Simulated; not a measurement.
# O2AgSc, PBE: a self-consistent calculation at fixed positions

Program: an electronic-structure code (development build), plane waves with its own PAW datasets. The cell is a known structure type with other elements put in, at an estimated volume. It was generated, and needn't be a real material.

## Input

Lengths are in Å, energies in eV and positions fractional. Keys for the starting density, mixing and convergence are left out.

```yaml
crystal:
  lattice:
    - [0.0, 2.974566, 0.0]
    - [3.217081, -1.487283, 0.0]
    - [1.920558, 0.0, -5.915434]
  atoms:
    - { symbol: O, position: [0.1457, 0.2914, 0.301] }
    - { symbol: O, position: [0.8543, 0.7086, 0.699] }
    - { symbol: Ag, position: [0.0, 0.0, 0.0] }
    - { symbol: Sc, position: [0.5, 0.0, 0.5] }
kpoints:
  mp_grid: { grid: [7, 6, 3], shift: [0.5, 0.5, 0.5] }
magnetization:
  spin_polarized: false
scf:
  occupations: { method: fermi_dirac }
  lower_state_search: "off"
hamiltonian:
  pseudopotentials: { kind: paw }
  xc: pbe
basis:
  ecutwfc: 420
```

## Result

- Free energy: -10863.5479 eV per cell, -2715.8870 eV per atom (its zero depends on the PAW datasets)
- Energy extrapolated to zero smearing: -10863.5477 eV per cell
- Valence electrons: 42
- k-points at the start of the run: 63
- Spin: not polarised

Electrons near each atom are the smooth valence density's integral over a sphere (radii in Å: O 0.95, Ag 1.40, Sc 1.40). The spheres may overlap, only waves up to 11 Å⁻¹ are summed, and the values aren't ionic charges.

| Atom | Electrons |
|---|---|
| O 1 | 5.69 |
| O 2 | 5.69 |
| Ag 3 | 17.86 |
| Sc 4 | 10.36 |

Long-wave Fourier components of the smooth valence density, as the integral over the cell of the density times exp(-iG·r), in electrons:

| h k l | d, Å | Re | Im |
|---|---|---|---|
| 0 0 1 | 5.915 | 4.21 | 0.00 |
| 0 1 1 | 3.143 | -1.43 | 0.00 |
| 0 1 0 | 3.060 | 16.9 | 0.00 |
| 0 0 2 | 2.958 | 11.6 | 0.00 |
| 1 0 0 | 2.675 | 11.0 | 0.00 |
| 1 -1 0 | 2.675 | 11.0 | 0.00 |
| 1 0 1 | 2.571 | 9.06 | 0.00 |
| 1 -1 -1 | 2.571 | 9.06 | 0.00 |
| 0 1 2 | 2.558 | 23.2 | 0.00 |
| 0 1 -1 | 2.429 | 13.0 | 0.00 |
| 1 0 -1 | 2.323 | 19.0 | 0.00 |
| 1 -1 1 | 2.323 | 19.0 | 0.00 |
| 1 0 2 | 2.132 | 4.69 | 0.00 |
| 1 -1 -2 | 2.132 | 4.69 | 0.00 |

This state isn't known to be the ground state.
